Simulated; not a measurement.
# Sn4Hf4, PBE: a self-consistent calculation at fixed positions

Program: an electronic-structure code (development build), plane waves with its own PAW datasets. The cell is a slab in vacuum. It was generated, and needn't be a real material.

## Input

Lengths are in Å, energies in eV and positions fractional. Keys for the starting density, mixing and convergence are left out.

```yaml
crystal:
  lattice:
    - [5.825074, 0.0, 0.0]
    - [0.009795, -5.524184, 0.0]
    - [0.0, 0.0, 21.88526418]
  atoms:
    - { symbol: Sn, position: [0.889207, 0.881746, 0.50851166] }
    - { symbol: Sn, position: [0.101598, 0.633686, 0.39317512] }
    - { symbol: Sn, position: [0.683765, 0.388139, 0.61161081] }
    - { symbol: Sn, position: [0.347429, 0.228338, 0.47165446] }
    - { symbol: Hf, position: [0.182364, 0.187284, 0.60168708] }
    - { symbol: Hf, position: [0.849912, 0.360511, 0.4839869] }
    - { symbol: Hf, position: [0.322472, 0.680908, 0.54010883] }
    - { symbol: Hf, position: [0.697479, 0.875628, 0.38838919] }
kpoints:
  mp_grid: { grid: [3, 3, 1], shift: [0.0, 0.0, 0.0] }
magnetization:
  spin_polarized: false
scf:
  occupations: { method: fermi_dirac, width: 0.0208 }
  lower_state_search: "off"
hamiltonian:
  pseudopotentials: { kind: paw }
  xc: pbe
efield:
  axis: 3
  dipole_correction: true
basis:
  ecutwfc: 420
```

## Result

- Free energy: -86976.3869 eV per cell, -10872.0484 eV per atom (its zero depends on the PAW datasets)
- Energy extrapolated to zero smearing: -86976.3822 eV per cell
- Valence electrons: 160
- k-points at the start of the run: 5
- Spin: not polarised

Electrons near each atom are the smooth valence density's integral over a sphere (radii in Å: Sn 1.40, Hf 1.40). The spheres may overlap, only waves up to 11 Å⁻¹ are summed, and the values aren't ionic charges.

| Atom | Electrons |
|---|---|
| Sn 1 | 12.48 |
| Sn 2 | 12.31 |
| Sn 3 | 12.21 |
| Sn 4 | 12.31 |
| Hf 5 | 23.77 |
| Hf 6 | 23.96 |
| Hf 7 | 23.81 |
| Hf 8 | 23.75 |

Long-wave Fourier components of the smooth valence density, as its integral over the cell times exp(-iG·r), in electrons:

| h k l | d, Å | Re | Im |
|---|---|---|---|
| 0 0 1 | 21.885 | -140 | 1.21 |
| 0 0 2 | 10.943 | 89.0 | -3.30 |
| 0 0 3 | 7.295 | -31.7 | 6.23 |
| 1 0 0 | 5.825 | 12.5 | 0.43 |
| 1 0 1 | 5.629 | 7.79 | -0.04 |
| 1 0 -1 | 5.629 | -31.2 | 1.76 |
| 0 1 0 | 5.524 | -6.07 | -4.35 |
| 0 0 4 | 5.471 | -8.38 | -8.82 |
| 0 1 1 | 5.356 | 30.5 | -2.25 |
| 0 1 -1 | 5.356 | -16.1 | 11.2 |
| 1 0 2 | 5.142 | -22.6 | -1.55 |
| 1 0 -2 | 5.142 | 41.7 | -5.17 |
| 0 1 2 | 4.931 | -42.2 | 5.06 |
| 0 1 -2 | 4.931 | 21.8 | -14.3 |

This state isn't known to be the ground state.
